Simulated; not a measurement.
# H4La2, a composed functional: a self-consistent calculation at fixed positions

Program: an electronic-structure code (development build), plane waves with its own PAW datasets. The cell is strained, with displaced atoms. It was generated, and needn't be a real material.

## Input

Lengths are in Å, energies in eV and positions fractional. Keys for the starting density, mixing and convergence are left out.

```yaml
crystal:
  lattice:
    - [-2.821554, 5.722054, 2.941719]
    - [2.884207, 0.073625, 2.857122]
    - [2.941958, 2.913292, 0.015874]
  atoms:
    - { symbol: H, position: [0.118698, 0.348096, 0.297781] }
    - { symbol: H, position: [0.619736, 0.875466, 0.263764] }
    - { symbol: H, position: [0.347636, 0.091736, 0.771389] }
    - { symbol: H, position: [0.886591, 0.605871, 0.746378] }
    - { symbol: La, position: [0.00434, 0.050648, 0.975055] }
    - { symbol: La, position: [0.504922, 0.499253, 0.049661] }
kpoints:
  mp_grid: { grid: [3, 5, 5], shift: [0.0, 0.0, 0.0] }
magnetization:
  spin_polarized: false
scf:
  occupations: { method: gaussian, width: 0.2328 }
  lower_state_search: "off"
hamiltonian:
  pseudopotentials: { kind: paw }
  xc: { exchange: r2scan, correlation: pbesol }
basis:
  ecutwfc: 500
```

## Result

- Free energy: -12618.6796 eV per cell, -2103.1133 eV per atom (its zero depends on the PAW datasets)
- Energy extrapolated to zero smearing: -12618.6478 eV per cell
- Valence electrons: 26
- k-points at the start of the run: 38
- Spin: not polarised

Electrons near each atom are the smooth valence density's integral over a sphere (radii in Å: H 0.66, La 1.40). The spheres may overlap, only waves up to 11 Å⁻¹ are summed, and the values aren't ionic charges.

| Atom | Electrons |
|---|---|
| H 1 | 0.68 |
| H 2 | 0.68 |
| H 3 | 0.68 |
| H 4 | 0.69 |
| La 5 | 8.15 |
| La 6 | 8.11 |

Long-wave Fourier components of the smooth valence density, as its integral over the cell times exp(-iG·r), in electrons:

| h k l | d, Å | Re | Im |
|---|---|---|---|
| 1 0 0 | 6.644 | 0.20 | -0.12 |
| 0 1 1 | 3.514 | 0.27 | 0.71 |
| 1 0 1 | 3.474 | 0.20 | 2.50 |
| 0 1 0 | 3.426 | -0.07 | -1.59 |
| 1 1 1 | 3.370 | 9.49 | -2.41 |
| 0 0 1 | 3.345 | 8.80 | -0.67 |
| 2 0 0 | 3.322 | 9.17 | -0.58 |
| 1 -1 0 | 3.257 | 8.64 | 1.11 |
| 1 -1 -1 | 2.896 | 4.29 | 1.41 |
| 1 1 0 | 2.870 | 4.20 | -1.88 |
| 2 0 1 | 2.867 | 4.10 | -0.88 |
| 2 1 1 | 2.669 | 0.01 | 0.17 |
| 1 0 -1 | 2.661 | -0.23 | -1.57 |
| 2 -1 0 | 2.594 | -0.21 | 0.68 |

This state isn't known to be the ground state.
